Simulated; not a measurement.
# Sr2PbN2, PBE: a self-consistent calculation at fixed positions

Program: an electronic-structure code (development build), plane waves with its own PAW datasets. The cell is a crystal's, with a point defect. It was generated, and needn't be a real material.

## Input

Lengths are in Å, energies in eV and positions fractional. Keys for the starting density, mixing and convergence are left out.

```yaml
crystal:
  lattice:
    - [0.056136, 4.14623, 0.078964]
    - [3.979543, 0.056136, -0.080018]
    - [2.152022, 1.968767, -7.049528]
  atoms:
    - { symbol: Sr, position: [0.338591, 0.326019, 0.310614] }
    - { symbol: Sr, position: [0.664152, 0.656952, 0.684321] }
    - { symbol: Pb, position: [0.000829, 0.985576, 0.998598] }
    - { symbol: "N", position: [0.14678, 0.158944, 0.706859] }
    - { symbol: "N", position: [0.847587, 0.870279, 0.290605] }
kpoints:
  mp_grid: { grid: [5, 5, 3], shift: [0.5, 0.5, 0.5] }
magnetization:
  spin_polarized: false
scf:
  occupations: { method: fermi_dirac }
  lower_state_search: "off"
hamiltonian:
  pseudopotentials: { kind: paw }
  xc: pbe
basis:
  ecutwfc: 420
```

## Result

- Free energy: -19763.3611 eV per cell, -3952.6722 eV per atom (its zero depends on the PAW datasets)
- Energy extrapolated to zero smearing: -19763.3397 eV per cell
- Valence electrons: 44
- k-points at the start of the run: 38
- Spin: not polarised

Electrons near each atom are the smooth valence density's integral over a sphere (radii in Å: Sr 1.40, Pb 1.40, N 1.02). The spheres may overlap, only waves up to 11 Å⁻¹ are summed, and the values aren't ionic charges.

| Atom | Electrons |
|---|---|
| Sr 1 | 8.03 |
| Sr 2 | 8.03 |
| Pb 3 | 12.28 |
| N 4 | 4.67 |
| N 5 | 4.67 |

Long-wave Fourier components of the smooth valence density, as its integral over the cell times exp(-iG·r), in electrons:

| h k l | d, Å | Re | Im |
|---|---|---|---|
| 0 0 1 | 7.041 | 3.30 | -0.02 |
| 1 0 0 | 4.017 | 8.04 | 0.09 |
| 1 0 1 | 3.933 | 7.45 | 0.11 |
| 0 1 1 | 3.867 | 6.97 | 0.03 |
| 0 1 0 | 3.787 | 8.10 | 0.07 |
| 0 0 2 | 3.521 | -5.89 | -0.20 |
| 1 0 -1 | 3.167 | 10.7 | -0.42 |
| 0 1 2 | 3.095 | 10.3 | 2.17 |
| 1 0 2 | 3.048 | 10.2 | 0.08 |
| 0 1 -1 | 2.976 | 10.1 | 1.61 |
| 1 1 1 | 2.911 | 22.7 | 0.77 |
| 1 -1 0 | 2.828 | 22.0 | -0.48 |
| 1 1 2 | 2.692 | 2.56 | 0.58 |
| 1 1 0 | 2.688 | 1.02 | 0.51 |

This state isn't known to be the ground state.
